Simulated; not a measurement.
# SnErAu, r2SCAN: a self-consistent calculation at fixed positions

Program: an electronic-structure code (development build), plane waves with its own PAW datasets. The cell is a slab in vacuum. It was generated, and needn't be a real material.

## Input

Lengths are in Å, energies in eV and positions fractional. Keys for the starting density, mixing and convergence are left out.

```yaml
crystal:
  lattice:
    - [4.800931, 0.0, 0.0]
    - [-2.374975, 4.020841, 0.0]
    - [0.0, 0.0, 18.76494483]
  atoms:
    - { symbol: Sn, position: [0.084787, 0.971509, 0.45297229] }
    - { symbol: Er, position: [0.833869, 0.233214, 0.54702771] }
    - { symbol: Au, position: [0.443566, 0.568638, 0.49728296] }
kpoints:
  mp_grid: { grid: [4, 5, 1], shift: [0.0, 0.5, 0.0] }
magnetization:
  spin_polarized: true
scf:
  occupations: { method: fermi_dirac, width: 0.1046 }
hamiltonian:
  pseudopotentials: { kind: paw }
  xc: r2scan
efield:
  axis: 3
  dipole_correction: true
basis:
  ecutwfc: 500
```

## Result

- Free energy: -31301.0788 eV per cell, -10433.6929 eV per atom (its zero depends on the PAW datasets)
- Energy extrapolated to zero smearing: -31301.0198 eV per cell
- Valence electrons: 55
- k-points at the start of the run: 11
- Spin: collinear
- Total spin moment of the cell: about 2.8 μB

Electrons near each atom are the smooth valence density's integral over a sphere (radii in Å: Sn 1.40, Er 1.40, Au 1.40). The spheres may overlap, only waves up to 11 Å⁻¹ are summed, and the values aren't ionic charges. The spin moments are the program's own, from other spheres that don't overlap.

| Atom | Electrons | Spin moment, μB |
|---|---|---|
| Sn 1 | 12.32 | -0.01 |
| Er 2 | 19.90 | 2.74 |
| Au 3 | 18.03 | -0.01 |

Long-wave Fourier components of the smooth valence density, as its integral over the cell times exp(-iG·r), in electrons:

| h k l | d, Å | Re | Im |
|---|---|---|---|
| 0 0 1 | 18.765 | -52.7 | 1.91 |
| 0 0 2 | 9.383 | 46.2 | -3.59 |
| 0 0 3 | 6.255 | -37.0 | 4.88 |
| 0 0 4 | 4.691 | 26.5 | -5.64 |
| 1 0 0 | 4.134 | 3.60 | 4.33 |
| 1 -1 0 | 4.111 | 4.40 | 13.7 |
| 1 0 1 | 4.037 | -8.57 | -3.82 |
| 1 0 -1 | 4.037 | 2.86 | -4.05 |
| 0 1 0 | 4.021 | -1.46 | -8.80 |
| 1 -1 1 | 4.016 | -9.09 | -19.6 |
| 1 -1 -1 | 4.016 | 0.01 | -7.22 |
| 0 1 1 | 3.932 | 7.26 | 6.01 |
| 0 1 -1 | 3.932 | -3.42 | 10.3 |
| 1 0 2 | 3.783 | 11.4 | 2.52 |

This state isn't known to be the ground state. An open f shell has many self-consistent states, and a run often ends in a higher one.
